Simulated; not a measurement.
# Zn10As2, LDA: a self-consistent calculation at fixed positions

Program: an electronic-structure code (development build), plane waves with its own PAW datasets. The cell is a known structure type with other elements put in, at an estimated volume. It was generated, and needn't be a real material.

## Input

Lengths are in Å, energies in eV and positions fractional. Keys for the starting density, mixing and convergence are left out.

```yaml
crystal:
  lattice:
    - [2.79321, 3.916061, 0.0]
    - [2.79321, -3.916061, 0.0]
    - [1.332503, 0.0, -8.422632]
  atoms:
    - { symbol: Zn, position: [0.769, 0.231, 0.5] }
    - { symbol: As, position: [0.751, 0.793, 0.715] }
    - { symbol: As, position: [0.207, 0.249, 0.285] }
    - { symbol: Zn, position: [0.251, 0.265, 0.993] }
    - { symbol: Zn, position: [0.735, 0.749, 0.007] }
    - { symbol: Zn, position: [0.133, 0.867, 0.5] }
    - { symbol: Zn, position: [0.784, 0.284, 0.824] }
    - { symbol: Zn, position: [0.716, 0.216, 0.176] }
    - { symbol: Zn, position: [0.271, 0.809, 0.826] }
    - { symbol: Zn, position: [0.191, 0.729, 0.174] }
    - { symbol: Zn, position: [0.315, 0.397, 0.647] }
    - { symbol: Zn, position: [0.603, 0.685, 0.353] }
kpoints:
  mp_grid: { grid: [4, 4, 2], shift: [0.5, 0.5, 0.5] }
magnetization:
  spin_polarized: false
scf:
  occupations: { method: fermi_dirac, width: 0.0328 }
  lower_state_search: "off"
hamiltonian:
  pseudopotentials: { kind: paw }
  xc: lda
basis:
  ecutwfc: 420
```

## Result

- Free energy: -42007.6623 eV per cell, -3500.6385 eV per atom (its zero depends on the PAW datasets)
- Energy extrapolated to zero smearing: -42007.6569 eV per cell
- Valence electrons: 150
- k-points at the start of the run: 10
- Spin: not polarised

Electrons near each atom are the smooth valence density's integral over a sphere (radii in Å: Zn 1.40, As 1.40). The spheres may overlap, only waves up to 11 Å⁻¹ are summed, and the values aren't ionic charges.

| Atom | Electrons |
|---|---|
| Zn 1 | 11.19 |
| As 2 | 14.38 |
| As 3 | 14.38 |
| Zn 4 | 11.30 |
| Zn 5 | 11.30 |
| Zn 6 | 11.38 |
| Zn 7 | 11.31 |
| Zn 8 | 11.31 |
| Zn 9 | 11.34 |
| Zn 10 | 11.34 |
| Zn 11 | 11.27 |
| Zn 12 | 11.27 |

Long-wave Fourier components of the smooth valence density, as its integral over the cell times exp(-iG·r), in electrons:

| h k l | d, Å | Re | Im |
|---|---|---|---|
| 0 0 1 | 8.423 | 0.75 | 0.00 |
| 0 1 0 | 4.511 | 0.57 | -0.07 |
| 1 0 0 | 4.511 | 0.57 | 0.07 |
| 0 0 2 | 4.211 | -10.9 | 0.00 |
| 0 1 1 | 4.206 | -11.0 | 1.26 |
| 1 0 1 | 4.206 | -11.0 | -1.26 |
| 1 -1 0 | 3.916 | 10.2 | 5.39 |
| 0 1 -1 | 3.780 | 7.92 | 0.36 |
| 1 0 -1 | 3.780 | 7.92 | -0.36 |
| 1 -1 1 | 3.551 | -2.61 | -0.14 |
| 1 -1 -1 | 3.551 | -2.61 | -0.14 |
| 0 1 2 | 3.295 | 3.15 | 0.65 |
| 1 0 2 | 3.295 | 3.15 | -0.65 |
| 0 1 -2 | 2.899 | 6.83 | -4.51 |

This state isn't known to be the ground state.
